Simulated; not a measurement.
# CuF3Rb, PBE: a self-consistent calculation at fixed positions

Program: an electronic-structure code (development build), plane waves with its own PAW datasets. The cell is a known structure type with other elements put in, at an estimated volume. It was generated, and needn't be a real material.

## Input

Lengths are in Å, energies in eV and positions fractional. Keys for the starting density, mixing and convergence are left out.

```yaml
crystal:
  lattice:
    - [4.02061492, 0.0, 0.0]
    - [0.0, 4.02061492, 0.0]
    - [0.0, 0.0, 4.02061492]
  atoms:
    - { symbol: Cu, position: [0.0, 0.0, 0.0], spin: 1.0 }
    - { symbol: F, position: [0.5, 0.0, 0.0] }
    - { symbol: F, position: [0.0, 0.5, 0.0] }
    - { symbol: F, position: [0.0, 0.0, 0.5] }
    - { symbol: Rb, position: [0.5, 0.5, 0.5] }
kpoints:
  mp_grid: { grid: [5, 5, 5], shift: [0.0, 0.0, 0.0] }
magnetization:
  spin_polarized: true
scf:
  occupations: { method: fermi_dirac, width: 0.0302 }
hamiltonian:
  pseudopotentials: { kind: paw }
  xc: pbe
basis:
  ecutwfc: 420
```

## Result

- Free energy: -12319.4214 eV per cell, -2463.8843 eV per atom (its zero depends on the PAW datasets)
- Energy extrapolated to zero smearing: -12319.4191 eV per cell
- Valence electrons: 49
- k-points at the start of the run: 10
- Spin: collinear
- Total spin moment of the cell: about 0.2 μB

Electrons near each atom are the smooth valence density's integral over a sphere (radii in Å: Cu 1.40, F 0.96, Rb 1.40). The spheres may overlap, only waves up to 11 Å⁻¹ are summed, and the values aren't ionic charges. The spin moments are the program's own, from other spheres that don't overlap.

| Atom | Electrons | Spin moment, μB |
|---|---|---|
| Cu 1 | 18.76 | 0.13 |
| F 2 | 6.72 | 0.01 |
| F 3 | 6.72 | 0.01 |
| F 4 | 6.72 | 0.01 |
| Rb 5 | 7.45 | 0.00 |

Long-wave Fourier components of the smooth valence density, as its integral over the cell times exp(-iG·r), in electrons:

| h k l | d, Å | Re | Im |
|---|---|---|---|
| 0 0 1 | 4.021 | 16.5 | 0.00 |
| 0 1 0 | 4.021 | 16.5 | 0.00 |
| 1 0 0 | 4.021 | 16.5 | 0.00 |
| 0 1 1 | 2.843 | 12.6 | 0.00 |
| 0 1 -1 | 2.843 | 12.6 | 0.00 |
| 1 0 1 | 2.843 | 12.6 | 0.00 |
| 1 0 -1 | 2.843 | 12.6 | 0.00 |
| 1 1 0 | 2.843 | 12.6 | 0.00 |
| 1 -1 0 | 2.843 | 12.6 | 0.00 |
| 1 1 1 | 2.321 | -3.90 | 0.00 |
| 1 1 -1 | 2.321 | -3.90 | 0.00 |
| 1 -1 1 | 2.321 | -3.90 | 0.00 |
| 1 -1 -1 | 2.321 | -3.90 | 0.00 |
| 0 0 2 | 2.010 | 25.3 | 0.00 |

This state isn't known to be the ground state.
